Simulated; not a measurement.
# Th4S8, a composed functional: a self-consistent calculation at fixed positions

Program: an electronic-structure code (development build), plane waves with its own PAW datasets. The cell matches entry 7222862 of the Crystallography Open Database, at 1.032 times its volume per atom.

## Input

Lengths are in Å, energies in eV and positions fractional. Keys for the starting density, mixing and convergence are left out.

```yaml
crystal:
  lattice:
    - [7.342678, 0.0, 0.0]
    - [0.0, 4.317499, 0.0]
    - [0.0, 0.0, 8.704716]
  atoms:
    - { symbol: Th, position: [0.24745, 0.25, 0.11982] }
    - { symbol: Th, position: [0.25255, 0.75, 0.61982] }
    - { symbol: Th, position: [0.74745, 0.25, 0.38018] }
    - { symbol: Th, position: [0.75255, 0.75, 0.88018] }
    - { symbol: S, position: [0.8597, 0.25, 0.0698] }
    - { symbol: S, position: [0.6403, 0.75, 0.5698] }
    - { symbol: S, position: [0.3597, 0.25, 0.4302] }
    - { symbol: S, position: [0.1403, 0.75, 0.9302] }
    - { symbol: S, position: [0.9703, 0.25, 0.6662] }
    - { symbol: S, position: [0.5297, 0.75, 0.1662] }
    - { symbol: S, position: [0.4703, 0.25, 0.8338] }
    - { symbol: S, position: [0.0297, 0.75, 0.3338] }
kpoints:
  mp_grid: { grid: [3, 4, 2], shift: [0.5, 0.5, 0.0] }
magnetization:
  spin_polarized: false
scf:
  occupations: { method: methfessel_paxton, width: 0.1 }
  lower_state_search: "off"
hamiltonian:
  pseudopotentials: { kind: paw }
  xc: { exchange: rpw86, correlation: lda }
basis:
  ecutwfc: 420
```

## Result

- Free energy: -61236.8550 eV per cell, -5103.0713 eV per atom (its zero depends on the PAW datasets)
- Energy extrapolated to zero smearing: -61236.8550 eV per cell
- Valence electrons: 96
- k-points at the start of the run: 8
- Spin: not polarised

Electrons near each atom are the smooth valence density's integral over a sphere (radii in Å: Th 1.40, S 1.32). The spheres may overlap, only waves up to 11 Å⁻¹ are summed, and the values aren't ionic charges.

| Atom | Electrons |
|---|---|
| Th 1 | 8.46 |
| Th 2 | 8.46 |
| Th 3 | 8.46 |
| Th 4 | 8.46 |
| S 5 | 5.60 |
| S 6 | 5.60 |
| S 7 | 5.60 |
| S 8 | 5.60 |
| S 9 | 5.44 |
| S 10 | 5.44 |
| S 11 | 5.44 |
| S 12 | 5.44 |

Long-wave Fourier components of the smooth valence density, as its integral over the cell times exp(-iG·r), in electrons:

| h k l | d, Å | Re | Im |
|---|---|---|---|
| 1 0 1 | 5.613 | 1.99 | 0.00 |
| 1 0 -1 | 5.613 | 1.99 | 0.00 |
| 0 0 2 | 4.352 | 4.33 | 0.00 |
| 0 1 1 | 3.868 | -8.96 | 0.00 |
| 0 1 -1 | 3.868 | 8.96 | 0.00 |
| 1 0 2 | 3.744 | -10.8 | 0.00 |
| 1 0 -2 | 3.744 | 10.8 | 0.00 |
| 2 0 0 | 3.671 | -10.7 | 0.00 |
| 1 1 1 | 3.422 | -5.99 | 0.00 |
| 1 1 -1 | 3.422 | -5.99 | 0.00 |
| 1 -1 1 | 3.422 | 5.99 | 0.00 |
| 1 -1 -1 | 3.422 | 5.99 | 0.00 |
| 2 0 1 | 3.383 | 1.03 | 0.00 |
| 2 0 -1 | 3.383 | -1.03 | 0.00 |

This state isn't known to be the ground state.
